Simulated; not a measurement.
# PrS2, PBE: a self-consistent calculation at fixed positions

Program: an electronic-structure code (development build), plane waves with its own PAW datasets. The cell is a known structure type with other elements put in, at an estimated volume. It was generated, and needn't be a real material.

## Input

Lengths are in Å, energies in eV and positions fractional. Keys for the starting density, mixing and convergence are left out.

```yaml
crystal:
  lattice:
    - [1.866309, 3.23254, 0.0]
    - [-1.866309, 3.23254, 0.0]
    - [0.0, 0.0, 6.015377]
  atoms:
    - { symbol: Pr, position: [0.0, 0.0, 0.0] }
    - { symbol: S, position: [0.33333, 0.33334, 0.2492] }
    - { symbol: S, position: [0.66667, 0.66666, 0.7508] }
kpoints:
  mp_grid: { grid: [6, 6, 3], shift: [0.0, 0.0, 0.0] }
magnetization:
  spin_polarized: false
scf:
  occupations: { method: fermi_dirac }
  lower_state_search: "off"
hamiltonian:
  pseudopotentials: { kind: paw }
  xc: pbe
basis:
  ecutwfc: 420
```

## Result

- Free energy: -8742.5905 eV per cell, -2914.1968 eV per atom (its zero depends on the PAW datasets)
- Energy extrapolated to zero smearing: -8742.4456 eV per cell
- Valence electrons: 25
- k-points at the start of the run: 17
- Spin: not polarised

Electrons near each atom are the smooth valence density's integral over a sphere (radii in Å: Pr 1.40, S 1.32). The spheres may overlap, only waves up to 11 Å⁻¹ are summed, and the values aren't ionic charges.

| Atom | Electrons |
|---|---|
| Pr 1 | 10.65 |
| S 2 | 5.39 |
| S 3 | 5.39 |

Long-wave Fourier components of the smooth valence density, as the integral over the cell of the density times exp(-iG·r), in electrons:

| h k l | d, Å | Re | Im |
|---|---|---|---|
| 0 0 1 | 6.015 | 10.2 | 0.00 |
| 0 1 0 | 3.232 | 3.13 | 0.00 |
| 1 0 0 | 3.232 | 3.13 | 0.00 |
| 1 1 0 | 3.232 | 3.13 | 0.00 |
| 0 0 2 | 3.008 | 0.34 | 0.00 |
| 0 1 1 | 2.847 | 0.90 | 0.00 |
| 0 1 -1 | 2.847 | 9.24 | 0.00 |
| 1 0 1 | 2.847 | 0.90 | 0.00 |
| 1 0 -1 | 2.847 | 9.24 | 0.00 |
| 1 1 1 | 2.847 | 9.24 | 0.00 |
| 1 1 -1 | 2.847 | 0.90 | 0.00 |
| 0 1 2 | 2.202 | 4.09 | 0.00 |
| 0 1 -2 | 2.202 | 4.60 | 0.00 |
| 1 0 2 | 2.202 | 4.09 | 0.00 |

This state isn't known to be the ground state. Spin polarisation was switched off, and a magnetic state may lie much lower.
